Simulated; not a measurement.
# Se4Ti2Cl5, PBEsol: a self-consistent calculation at fixed positions

Program: an electronic-structure code (development build), plane waves with its own PAW datasets. The system is an isolated atom, molecule or cluster in a periodic box.

## Input

Lengths are in Å, energies in eV and positions fractional. Keys for the starting density, mixing and convergence are left out.

```yaml
crystal:
  lattice:
    - [17.932537, 0.0, 0.0]
    - [0.0, 15.852682, 0.0]
    - [0.0, 0.0, 15.924422]
  atoms:
    - { symbol: Se, position: [0.499042128, 0.380210202, 0.510021805] }
    - { symbol: Se, position: [0.497959781, 0.453720067, 0.39674014] }
    - { symbol: Ti, position: [0.557831183, 0.520898864, 0.518582507], spin: 1 }
    - { symbol: Ti, position: [0.406895126, 0.491127835, 0.498593499], spin: 1 }
    - { symbol: Se, position: [0.46918232, 0.557408544, 0.628537108] }
    - { symbol: Cl, position: [0.329865881, 0.373143932, 0.44711157] }
    - { symbol: Se, position: [0.460159747, 0.626856068, 0.510377892] }
    - { symbol: Cl, position: [0.36043553, 0.404975761, 0.62149467] }
    - { symbol: Cl, position: [0.670134119, 0.441685847, 0.486785803] }
    - { symbol: Cl, position: [0.358678141, 0.547352236, 0.371462892] }
    - { symbol: Cl, position: [0.601728255, 0.602672399, 0.396900445] }
kpoints:
  mp_grid: { grid: [1, 1, 1], shift: [0.0, 0.0, 0.0] }
magnetization:
  spin_polarized: true
scf:
  occupations: { method: gaussian, width: 0.0156 }
hamiltonian:
  pseudopotentials: { kind: paw }
  xc: pbesol
basis:
  ecutwfc: 420
```

## Result

- Free energy: -31955.3299 eV per cell, -2905.0300 eV per atom (its zero depends on the PAW datasets)
- Energy extrapolated to zero smearing: -31955.3299 eV per cell
- Valence electrons: 123
- k-points at the start of the run: 1
- Spin: collinear
- Total spin moment of the cell: about 1.0 μB

Electrons near each atom are the smooth valence density's integral over a sphere (radii in Å: Se 1.40, Ti 1.40, Cl 1.28). The spheres may overlap, only waves up to 11 Å⁻¹ are summed, and the values aren't ionic charges. The spin moments are the program's own, from other spheres that don't overlap.

| Atom | Electrons | Spin moment, μB |
|---|---|---|
| Se 1 | 15.29 | 0.04 |
| Se 2 | 15.29 | 0.03 |
| Ti 3 | 11.21 | 0.05 |
| Ti 4 | 11.38 | 0.05 |
| Se 5 | 15.22 | 0.02 |
| Cl 6 | 6.09 | 0.21 |
| Se 7 | 15.30 | 0.02 |
| Cl 8 | 6.10 | 0.14 |
| Cl 9 | 6.13 | 0.05 |
| Cl 10 | 6.16 | 0.07 |
| Cl 11 | 6.13 | 0.02 |

Long-wave Fourier components of the smooth valence density, as its integral over the cell times exp(-iG·r), in electrons:

| h k l | d, Å | Re | Im |
|---|---|---|---|
| 1 0 0 | 17.933 | -104 | -16.1 |
| 0 0 1 | 15.924 | -106 | -2.22 |
| 0 1 0 | 15.853 | -104 | -2.77 |
| 1 0 1 | 11.907 | 92.6 | 12.3 |
| 1 0 -1 | 11.907 | 87.4 | 12.2 |
| 1 1 0 | 11.877 | 84.9 | 12.2 |
| 1 -1 0 | 11.877 | 91.3 | 13.2 |
| 0 1 1 | 11.235 | 87.8 | 5.65 |
| 0 1 -1 | 11.235 | 91.8 | 1.51 |
| 1 1 1 | 9.521 | -72.5 | -9.60 |
| 1 1 -1 | 9.521 | -74.5 | -9.99 |
| 1 -1 1 | 9.521 | -83.2 | -9.55 |
| 1 -1 -1 | 9.521 | -73.3 | -8.14 |
| 2 0 0 | 8.966 | 62.3 | 23.0 |

This state isn't known to be the ground state.
